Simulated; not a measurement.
# CdSm, PBE0: a self-consistent calculation at fixed positions

Program: an electronic-structure code (development build), plane waves with its own PAW datasets. The cell is a known structure type with other elements put in, at an estimated volume. It was generated, and needn't be a real material.

## Input

Lengths are in Å, energies in eV and positions fractional. Keys for the starting density, mixing and convergence are left out.

```yaml
crystal:
  lattice:
    - [3.75442731, 0.0, 0.0]
    - [0.0, 3.75442731, 0.0]
    - [0.0, 0.0, 3.88388966]
  atoms:
    - { symbol: Cd, position: [0.0, 0.0, 0.0] }
    - { symbol: Sm, position: [0.5, 0.5, 0.5], spin: 5.0 }
kpoints:
  mp_grid: { grid: [3, 3, 3], shift: [0, 0, 0] }
magnetization:
  spin_polarized: true
scf:
  occupations: { method: fermi_dirac }
hamiltonian:
  pseudopotentials: { kind: paw }
  xc: pbe0
basis:
  ecutwfc: 420
```

## Result

The hybrid ran on the mesh above. Its free energy and density were then corrected to a 5×5×5 mesh, by adding the change that a PBE run showed between the two meshes.

- Free energy: -16502.9905 eV per cell, -8251.4952 eV per atom (its zero depends on the PAW datasets)
- Valence electrons: 36
- Spin: collinear
- Total spin moment of the cell: about 5.7 μB

Electrons near each atom are the smooth valence density's integral over a sphere (radii in Å: Cd 1.40, Sm 1.40). The spheres may overlap, only waves up to 11 Å⁻¹ are summed, and the values aren't ionic charges. The spin moments are the program's own, from other spheres that don't overlap.

| Atom | Electrons | Spin moment, μB |
|---|---|---|
| Cd 1 | 18.83 | -0.03 |
| Sm 2 | 13.68 | 5.46 |

Long-wave Fourier components of the smooth valence density, as the integral over the cell of the density times exp(-iG·r), in electrons:

| h k l | d, Å | Re | Im |
|---|---|---|---|
| 0 0 1 | 3.884 | 4.92 | 0.00 |
| 0 1 0 | 3.754 | 4.94 | 0.00 |
| 1 0 0 | 3.754 | 4.94 | 0.00 |
| 0 1 1 | 2.699 | 20.2 | 0.00 |
| 0 1 -1 | 2.699 | 20.2 | 0.00 |
| 1 0 1 | 2.699 | 20.2 | 0.00 |
| 1 0 -1 | 2.699 | 20.2 | 0.00 |
| 1 1 0 | 2.655 | 19.9 | 0.00 |
| 1 -1 0 | 2.655 | 19.9 | 0.00 |
| 1 1 1 | 2.192 | 4.13 | 0.00 |
| 1 1 -1 | 2.192 | 4.11 | 0.00 |
| 1 -1 1 | 2.192 | 4.13 | 0.00 |
| 1 -1 -1 | 2.192 | 4.11 | 0.00 |
| 0 0 2 | 1.942 | 13.8 | 0.00 |

A later search on this cell and these settings reached a lower state, so the state above isn't the ground state. The atoms' spin moments are those before the correction to the finer mesh. A hybrid can settle in a wrong state on a partly filled d or f shell, so these values are doubtful.
